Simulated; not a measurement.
# Fe2SnAg2S4, PBE: a self-consistent calculation at fixed positions

Program: an electronic-structure code (development build), plane waves with its own PAW datasets. The cell is a crystal's, with a point defect. It was generated, and needn't be a real material.

## Input

Lengths are in Å, energies in eV and positions fractional. Keys for the starting density, mixing and convergence are left out.

```yaml
crystal:
  lattice:
    - [0.146848, 5.791709, 0.040951]
    - [5.798065, 0.146848, -0.129856]
    - [3.09643, 2.930182, -5.593867]
  atoms:
    - { symbol: Fe, position: [0.034967, 0.959006, 0.977186] }
    - { symbol: Sn, position: [0.539566, 0.489394, 0.033254] }
    - { symbol: Ag, position: [0.233515, 0.73454, 0.531821] }
    - { symbol: Ag, position: [0.771673, 0.201092, 0.518078] }
    - { symbol: S, position: [0.408851, 0.401409, 0.690602] }
    - { symbol: S, position: [0.60488, 0.08978, 0.274619] }
    - { symbol: S, position: [0.869863, 0.949433, 0.757161] }
    - { symbol: S, position: [0.136939, 0.605203, 0.319439] }
    - { symbol: Fe, position: [0.478136, 0.035754, 0.980094] }
kpoints:
  mp_grid: { grid: [4, 4, 3], shift: [0.0, 0.5, 0.5] }
magnetization:
  spin_polarized: false
scf:
  occupations: { method: fermi_dirac, width: 0.0214 }
  lower_state_search: "off"
hamiltonian:
  pseudopotentials: { kind: paw }
  xc: pbe
basis:
  ecutwfc: 420
```

## Result

- Free energy: -33768.8394 eV per cell, -3752.0933 eV per atom (its zero depends on the PAW datasets)
- Energy extrapolated to zero smearing: -33768.8313 eV per cell
- Valence electrons: 108
- k-points at the start of the run: 24
- Spin: not polarised

Electrons near each atom are the smooth valence density's integral over a sphere (radii in Å: Fe 1.40, Sn 1.40, Ag 1.40, S 1.32). The spheres may overlap, only waves up to 11 Å⁻¹ are summed, and the values aren't ionic charges.

| Atom | Electrons |
|---|---|
| Fe 1 | 15.38 |
| Sn 2 | 12.30 |
| Ag 3 | 18.46 |
| Ag 4 | 18.61 |
| S 5 | 5.48 |
| S 6 | 5.47 |
| S 7 | 6.15 |
| S 8 | 5.43 |
| Fe 9 | 15.64 |

Long-wave Fourier components of the smooth valence density, as its integral over the cell times exp(-iG·r), in electrons:

| h k l | d, Å | Re | Im |
|---|---|---|---|
| 0 0 1 | 5.545 | 2.65 | 6.86 |
| 0 1 1 | 5.229 | 14.7 | 5.99 |
| 1 0 0 | 5.163 | -8.58 | -2.19 |
| 1 0 1 | 5.096 | -12.6 | 3.06 |
| 0 1 0 | 5.038 | 20.2 | -0.46 |
| 1 1 1 | 4.201 | -20.9 | -1.79 |
| 1 -1 0 | 3.991 | -19.8 | -4.67 |
| 1 1 2 | 3.383 | 31.1 | -17.4 |
| 1 1 0 | 3.314 | 36.3 | 16.4 |
| 1 -1 -1 | 3.306 | 33.8 | -23.7 |
| 0 1 2 | 3.181 | 14.8 | 10.3 |
| 1 -1 1 | 3.176 | 32.2 | -12.7 |
| 1 0 -1 | 3.138 | -12.0 | -3.48 |
| 1 0 2 | 3.093 | -4.24 | 2.46 |

This state isn't known to be the ground state.
